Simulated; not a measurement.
# BaNiTb2H5, PBE: a self-consistent calculation at fixed positions

Program: an electronic-structure code (development build), plane waves with its own PAW datasets. The cell is a known structure type with other elements put in, at an estimated volume. It was generated, and needn't be a real material.

## Input

Lengths are in Å, energies in eV and positions fractional. Keys for the starting density, mixing and convergence are left out.

```yaml
crystal:
  lattice:
    - [0.0, 5.68616481, 0.0]
    - [3.710663, 0.0, 0.0]
    - [1.8553315, 2.84308241, -5.58261956]
  atoms:
    - { symbol: Ba, position: [0.0, 0.0, 0.0] }
    - { symbol: Ni, position: [0.5, 0.5, 0.0], spin: 2.0 }
    - { symbol: Tb, position: [0.7025, 0.2025, 0.595], spin: -6.0 }
    - { symbol: Tb, position: [0.2975, 0.7975, 0.405], spin: 6.0 }
    - { symbol: H, position: [0.111, 0.3512, 0.2976] }
    - { symbol: H, position: [0.5914, 0.3512, 0.2976] }
    - { symbol: H, position: [0.889, 0.6488, 0.7024] }
    - { symbol: H, position: [0.4086, 0.6488, 0.7024] }
    - { symbol: H, position: [0.5, 0.0, 0.0] }
kpoints:
  mp_grid: { grid: [4, 5, 3], shift: [0.0, 0.5, 0.0] }
magnetization:
  spin_polarized: true
scf:
  occupations: { method: fermi_dirac }
hamiltonian:
  pseudopotentials: { kind: paw }
  xc: pbe
basis:
  ecutwfc: 420
```

## Result

- Free energy: -31759.1739 eV per cell, -3528.7971 eV per atom (its zero depends on the PAW datasets)
- Energy extrapolated to zero smearing: -31758.9597 eV per cell
- Valence electrons: 71
- k-points at the start of the run: 31
- Spin: collinear
- Total spin moment of the cell: about 0.0 μB

Electrons near each atom are the smooth valence density's integral over a sphere (radii in Å: Ba 1.40, Ni 1.38, Tb 1.40, H 0.66). The spheres may overlap, only waves up to 11 Å⁻¹ are summed, and the values aren't ionic charges. The spin moments are the program's own, from other spheres that don't overlap.

| Atom | Electrons | Spin moment, μB |
|---|---|---|
| Ba 1 | 7.41 | 0.00 |
| Ni 2 | 17.62 | 0.00 |
| Tb 3 | 16.85 | -5.70 |
| Tb 4 | 16.85 | 5.70 |
| H 5 | 0.65 | 0.00 |
| H 6 | 0.65 | 0.00 |
| H 7 | 0.65 | 0.00 |
| H 8 | 0.65 | 0.00 |
| H 9 | 0.68 | 0.00 |

Long-wave Fourier components of the smooth valence density, as its integral over the cell times exp(-iG·r), in electrons:

| h k l | d, Å | Re | Im |
|---|---|---|---|
| 0 0 1 | 5.583 | -3.21 | 0.00 |
| 1 0 0 | 5.067 | -19.8 | 0.00 |
| 1 0 1 | 5.067 | -19.8 | 0.00 |
| 0 1 0 | 3.521 | -3.68 | 0.00 |
| 0 1 1 | 3.521 | -3.68 | 0.00 |
| 1 0 2 | 3.114 | 7.63 | 0.00 |
| 1 0 -1 | 3.114 | 7.63 | 0.00 |
| 1 1 1 | 3.107 | -6.60 | 0.00 |
| 1 -1 0 | 3.107 | -6.60 | 0.00 |
| 2 0 1 | 2.843 | 36.4 | 0.00 |
| 0 0 2 | 2.791 | 22.6 | 0.00 |
| 1 1 0 | 2.715 | 32.6 | 0.00 |
| 1 1 2 | 2.715 | 32.6 | 0.00 |
| 1 -1 1 | 2.715 | 32.6 | 0.00 |

This state isn't known to be the ground state. An open f shell has many self-consistent states, and a run often ends in a higher one.
